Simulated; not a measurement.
# PbF2N2H4, a composed functional: a self-consistent calculation at fixed positions

Program: an electronic-structure code (development build), plane waves with its own PAW datasets. The cell is a known structure type with other elements put in, then strained and with its atoms displaced. It was generated, and needn't be a real material.

## Input

Lengths are in Å, energies in eV and positions fractional. Keys for the starting density, mixing and convergence are left out.

```yaml
crystal:
  lattice:
    - [0.126577, 3.330124, -0.052014]
    - [5.607892, -1.45675, 0.017048]
    - [1.456182, 0.130881, -5.157295]
  atoms:
    - { symbol: Pb, position: [0.00065, 0.002212, 0.994609] }
    - { symbol: F, position: [0.887807, 0.759278, 0.754057] }
    - { symbol: F, position: [0.112691, 0.235708, 0.248614] }
    - { symbol: "N", position: [0.60755, 0.217654, 0.768011] }
    - { symbol: "N", position: [0.400097, 0.787905, 0.228243] }
    - { symbol: H, position: [0.5962, 0.220036, 0.560518] }
    - { symbol: H, position: [0.380824, 0.784863, 0.434353] }
    - { symbol: H, position: [0.695964, 0.405039, 0.771281] }
    - { symbol: H, position: [0.309802, 0.597435, 0.221885] }
kpoints:
  mp_grid: { grid: [4, 2, 3], shift: [0, 0, 0] }
magnetization:
  spin_polarized: false
scf:
  occupations: { method: cold, width: 0.1806 }
hamiltonian:
  pseudopotentials: { kind: paw }
  xc:
    exchange: pbe
    correlation: pbe
    exx: { coeff: 0.404, omega: 0.323 }
basis:
  ecutwfc: 420
```

## Result

The hybrid ran on the mesh above. Its free energy and density were then corrected to a 6×4×4 mesh, by adding the change that a PBE run showed between the two meshes.

- Free energy: -14359.5514 eV per cell, -1595.5057 eV per atom (its zero depends on the PAW datasets)
- Valence electrons: 42
- k-points at the start of the run: 14
- Spin: not polarised

Electrons near each atom are the smooth valence density's integral over a sphere (radii in Å: Pb 1.40, F 0.96, N 1.02, H 0.66). The spheres may overlap, only waves up to 11 Å⁻¹ are summed, and the values aren't ionic charges.

| Atom | Electrons |
|---|---|
| Pb 1 | 12.12 |
| F 2 | 6.74 |
| F 3 | 6.74 |
| N 4 | 5.20 |
| N 5 | 5.18 |
| H 6 | 0.78 |
| H 7 | 0.80 |
| H 8 | 0.85 |
| H 9 | 0.82 |

Long-wave Fourier components of the smooth valence density, as its integral over the cell times exp(-iG·r), in electrons:

| h k l | d, Å | Re | Im |
|---|---|---|---|
| 0 1 0 | 5.447 | 13.0 | -0.17 |
| 0 0 1 | 5.153 | 10.9 | 0.34 |
| 0 1 1 | 4.384 | 6.58 | 0.06 |
| 0 1 -1 | 3.321 | 11.2 | 0.15 |
| 1 0 0 | 3.236 | 9.65 | 0.04 |
| 1 -1 0 | 3.123 | 9.13 | -0.10 |
| 1 0 1 | 2.887 | -5.07 | 0.36 |
| 0 2 1 | 2.734 | 7.24 | -0.07 |
| 1 -1 -1 | 2.731 | -5.81 | 0.03 |
| 0 2 0 | 2.724 | -10.0 | -0.29 |
| 0 1 2 | 2.620 | 5.90 | 0.38 |
| 1 -1 1 | 2.614 | 18.8 | 0.19 |
| 1 0 -1 | 2.613 | 17.9 | -0.30 |
| 0 0 2 | 2.577 | -9.90 | 0.45 |

This state isn't known to be the ground state.
